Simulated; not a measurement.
# O6NiMoGd2, a composed functional +U: a self-consistent calculation at fixed positions

Program: an electronic-structure code (development build), plane waves with its own PAW datasets. The cell is a known structure type with other elements put in, at an estimated volume. It was generated, and needn't be a real material.

## Input

Lengths are in Å, energies in eV and positions fractional. Keys for the starting density, mixing and convergence are left out.

```yaml
crystal:
  lattice:
    - [0.0, 5.416566, 0.0]
    - [5.416566, 0.0, 0.0]
    - [2.708283, 2.708283, -3.853273]
  atoms:
    - { symbol: O, position: [0.2426, 0.2426, 0.5148] }
    - { symbol: O, position: [0.7574, 0.7574, 0.4852] }
    - { symbol: Ni, position: [0.5, 0.5, 0.0], spin: 2.0 }
    - { symbol: Mo, position: [0.0, 0.0, 0.0], spin: 2.0 }
    - { symbol: Gd, position: [0.75, 0.25, 0.5], spin: 7.0 }
    - { symbol: Gd, position: [0.25, 0.75, 0.5], spin: 7.0 }
    - { symbol: O, position: [0.2187, 0.2689, 0.0] }
    - { symbol: O, position: [0.2689, 0.7813, 0.0] }
    - { symbol: O, position: [0.7813, 0.7311, 0.0] }
    - { symbol: O, position: [0.7311, 0.2187, 0.0] }
kpoints:
  mp_grid: { grid: [4, 4, 5], shift: [0.5, 0.5, 0.0] }
magnetization:
  spin_polarized: true
scf:
  occupations: { method: fermi_dirac }
hamiltonian:
  pseudopotentials: { kind: paw }
  xc: { exchange: r2scan, correlation: pbe }
  hubbard:
    sites:
      - { species: Gd, l: f, u_eff: 5.63 }
      - { species: Ni, l: d, u_eff: 1.14 }
    projectors: all-electron-ortho-atomic
total_charge: -2
basis:
  ecutwfc: 500
```

## Result

- Free energy: -32886.3595 eV per cell, -3288.6359 eV per atom (its zero depends on the PAW datasets)
- Energy extrapolated to zero smearing: -32886.3203 eV per cell
- Valence electrons: 106
- k-points at the start of the run: 40
- Spin: collinear
- Total spin moment of the cell: about 19.6 μB

Electrons near each atom are the smooth valence density's integral over a sphere (radii in Å: O 0.95, Ni 1.38, Mo 1.40, Gd 1.40). The spheres may overlap, only waves up to 11 Å⁻¹ are summed, and the values aren't ionic charges. The spin moments are the program's own, from other spheres that don't overlap.

| Atom | Electrons | Spin moment, μB |
|---|---|---|
| O 1 | 5.91 | 0.07 |
| O 2 | 5.91 | 0.07 |
| Ni 3 | 18.49 | 1.55 |
| Mo 4 | 14.85 | 1.11 |
| Gd 5 | 15.75 | 7.26 |
| Gd 6 | 15.75 | 7.26 |
| O 7 | 5.91 | 0.07 |
| O 8 | 5.91 | 0.07 |
| O 9 | 5.91 | 0.07 |
| O 10 | 5.91 | 0.07 |

Long-wave Fourier components of the smooth valence density, as its integral over the cell times exp(-iG·r), in electrons:

| h k l | d, Å | Re | Im |
|---|---|---|---|
| 0 1 0 | 4.431 | -3.86 | 0.00 |
| 0 1 1 | 4.431 | -3.86 | 0.00 |
| 1 0 0 | 4.431 | -3.86 | 0.00 |
| 1 0 1 | 4.431 | -3.86 | 0.00 |
| 0 0 1 | 3.853 | 9.82 | 0.00 |
| 1 1 1 | 3.830 | 9.33 | 0.00 |
| 1 -1 0 | 3.830 | 9.33 | 0.00 |
| 1 1 0 | 2.716 | 30.0 | 0.00 |
| 1 1 2 | 2.716 | 30.0 | 0.00 |
| 1 -1 1 | 2.716 | 30.0 | 0.00 |
| 1 -1 -1 | 2.716 | 30.0 | 0.00 |
| 0 2 1 | 2.708 | 31.1 | 0.00 |
| 2 0 1 | 2.708 | 31.1 | 0.00 |
| 0 1 2 | 2.321 | -6.52 | 0.00 |

This state isn't known to be the ground state.
